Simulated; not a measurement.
# S5Co2Na5Se, PBE: a self-consistent calculation at fixed positions

Program: an electronic-structure code (development build), plane waves with its own PAW datasets. The cell is a crystal's, with a point defect. It was generated, and needn't be a real material.

## Input

Lengths are in Å, energies in eV and positions fractional. Keys for the starting density, mixing and convergence are left out.

```yaml
crystal:
  lattice:
    - [0.095456, 0.027687, 6.320804]
    - [4.686203, -4.517041, 3.210233]
    - [4.589359, 4.515654, -3.069856]
  atoms:
    - { symbol: S, position: [0.00382, 0.306666, 0.301509] }
    - { symbol: S, position: [0.283554, 0.670194, 0.271356] }
    - { symbol: S, position: [0.992639, 0.718335, 0.709251] }
    - { symbol: S, position: [0.737649, 0.310886, 0.674939] }
    - { symbol: Co, position: [0.712551, 0.501785, 0.495784] }
    - { symbol: Co, position: [0.179376, 0.575516, 0.494828] }
    - { symbol: S, position: [0.528962, 0.979627, 0.977036] }
    - { symbol: Na, position: [0.937998, 0.003146, 0.029961] }
    - { symbol: Na, position: [0.549562, 0.935597, 0.404578] }
    - { symbol: Na, position: [0.539578, 0.581114, 0.007742] }
    - { symbol: Na, position: [0.109989, 0.020899, 0.591719] }
    - { symbol: Na, position: [0.122567, 0.416643, 0.987015] }
    - { symbol: Se, position: [0.606525, 0.273303, 0.231933] }
kpoints:
  mp_grid: { grid: [4, 3, 3], shift: [0.0, 0.5, 0.5] }
magnetization:
  spin_polarized: false
scf:
  occupations: { method: fermi_dirac, width: 0.0976 }
  lower_state_search: "off"
hamiltonian:
  pseudopotentials: { kind: paw }
  xc: pbe
total_charge: -1
basis:
  ecutwfc: 420
```

## Result

- Free energy: -27662.5912 eV per cell, -2127.8916 eV per atom (its zero depends on the PAW datasets)
- Energy extrapolated to zero smearing: -27662.4056 eV per cell
- Valence electrons: 126
- k-points at the start of the run: 19
- Spin: not polarised

Electrons near each atom are the smooth valence density's integral over a sphere (radii in Å: S 1.32, Co 1.39, Na 1.40, Se 1.40). The spheres may overlap, only waves up to 11 Å⁻¹ are summed, and the values aren't ionic charges.

| Atom | Electrons |
|---|---|
| S 1 | 5.31 |
| S 2 | 5.43 |
| S 3 | 5.42 |
| S 4 | 5.61 |
| Co 5 | 17.08 |
| Co 6 | 16.56 |
| S 7 | 5.27 |
| Na 8 | 8.43 |
| Na 9 | 8.30 |
| Na 10 | 8.34 |
| Na 11 | 8.37 |
| Na 12 | 8.40 |
| Se 13 | 15.13 |

Long-wave Fourier components of the smooth valence density, as its integral over the cell times exp(-iG·r), in electrons:

| h k l | d, Å | Re | Im |
|---|---|---|---|
| 0 1 0 | 6.482 | -24.3 | -4.45 |
| 0 0 1 | 6.479 | -19.9 | -16.3 |
| 1 1 0 | 5.296 | 18.3 | 3.26 |
| 1 0 0 | 5.204 | -0.70 | 7.59 |
| 1 1 -1 | 5.161 | -8.38 | 12.0 |
| 1 0 -1 | 5.149 | -9.55 | -16.8 |
| 0 1 1 | 4.636 | 4.93 | -5.10 |
| 0 1 -1 | 4.530 | 26.4 | -11.2 |
| 1 1 1 | 3.505 | 5.91 | 0.88 |
| 1 2 0 | 3.493 | -6.80 | -6.10 |
| 1 0 1 | 3.455 | 2.37 | 16.2 |
| 1 2 -1 | 3.430 | 22.1 | 18.1 |
| 1 -1 -1 | 3.420 | 12.5 | 4.96 |
| 1 -1 0 | 3.414 | -11.3 | -1.32 |

This state isn't known to be the ground state.
